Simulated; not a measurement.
# O9Pd3Sr6, r2SCAN: a self-consistent calculation at fixed positions

Program: an electronic-structure code (development build), plane waves with its own PAW datasets. The cell is a slab in vacuum. It was generated, and needn't be a real material.

## Input

Lengths are in Å, energies in eV and positions fractional. Keys for the starting density, mixing and convergence are left out.

```yaml
crystal:
  lattice:
    - [6.757274, 0.0, 0.0]
    - [-1.121971, -3.723543, 0.0]
    - [0.0, 0.0, 20.750871]
  atoms:
    - { symbol: O, position: [0.068102, 0.544475, 0.085175] }
    - { symbol: O, position: [0.186292, 0.558116, 0.248633] }
    - { symbol: O, position: [0.368403, 0.698601, 0.399102] }
    - { symbol: Pd, position: [0.112831, 0.081569, 0.083647] }
    - { symbol: Pd, position: [0.223865, 0.112211, 0.241283] }
    - { symbol: Pd, position: [0.353035, 0.178235, 0.405817] }
    - { symbol: O, position: [0.758285, 0.896686, 0.108127] }
    - { symbol: O, position: [0.922634, 0.877798, 0.265367] }
    - { symbol: O, position: [0.02682, 0.023546, 0.418622] }
    - { symbol: O, position: [0.345618, 0.146251, 0.044431] }
    - { symbol: O, position: [0.508208, 0.253776, 0.217122] }
    - { symbol: O, position: [0.668297, 0.390086, 0.373361] }
    - { symbol: Sr, position: [0.391953, 0.653307, 0.133418] }
    - { symbol: Sr, position: [0.574751, 0.73894, 0.307563] }
    - { symbol: Sr, position: [0.692439, 0.856952, 0.452995] }
    - { symbol: Sr, position: [0.727642, 0.319473, 0.031721] }
    - { symbol: Sr, position: [0.87311, 0.464342, 0.192689] }
    - { symbol: Sr, position: [0.973423, 0.41234, 0.345991] }
kpoints:
  mp_grid: { grid: [3, 5, 1], shift: [0.5, 0.0, 0.0] }
magnetization:
  spin_polarized: false
scf:
  occupations: { method: fermi_dirac }
  lower_state_search: "off"
hamiltonian:
  pseudopotentials: { kind: paw }
  xc: r2scan
basis:
  ecutwfc: 500
```

## Result

- Free energy: -47413.3894 eV per cell, -2634.0772 eV per atom (its zero depends on the PAW datasets)
- Energy extrapolated to zero smearing: -47413.3438 eV per cell
- Valence electrons: 168
- k-points at the start of the run: 8
- Spin: not polarised

Electrons near each atom are the smooth valence density's integral over a sphere (radii in Å: O 0.95, Pd 1.40, Sr 1.40). The spheres may overlap, only waves up to 11 Å⁻¹ are summed, and the values aren't ionic charges.

| Atom | Electrons |
|---|---|
| O 1 | 5.80 |
| O 2 | 5.82 |
| O 3 | 5.81 |
| Pd 4 | 18.22 |
| Pd 5 | 18.05 |
| Pd 6 | 17.63 |
| O 7 | 5.65 |
| O 8 | 5.77 |
| O 9 | 5.66 |
| O 10 | 5.79 |
| O 11 | 5.72 |
| O 12 | 5.79 |
| Sr 13 | 8.24 |
| Sr 14 | 8.35 |
| Sr 15 | 8.22 |
| Sr 16 | 8.13 |
| Sr 17 | 8.33 |
| Sr 18 | 8.41 |

Long-wave Fourier components of the smooth valence density, as its integral over the cell times exp(-iG·r), in electrons:

| h k l | d, Å | Re | Im |
|---|---|---|---|
| 0 0 1 | 20.751 | 4.86 | -112 |
| 0 0 2 | 10.375 | -7.41 | 1.29 |
| 0 0 3 | 6.917 | 8.64 | -41.3 |
| 1 0 0 | 6.470 | 4.27 | -22.4 |
| 1 0 1 | 6.177 | -2.68 | -8.51 |
| 1 0 -1 | 6.177 | 34.8 | 1.18 |
| 1 0 2 | 5.490 | -8.67 | -9.16 |
| 1 0 -2 | 5.490 | -0.50 | 24.7 |
| 0 0 4 | 5.188 | -10.5 | -2.77 |
| 1 0 3 | 4.725 | -5.13 | 4.76 |
| 1 0 -3 | 4.725 | 2.09 | -0.48 |
| 0 0 5 | 4.150 | 11.0 | -37.9 |
| 1 0 4 | 4.047 | 5.72 | -15.0 |
| 1 0 -4 | 4.047 | 0.79 | 15.9 |

This state isn't known to be the ground state.
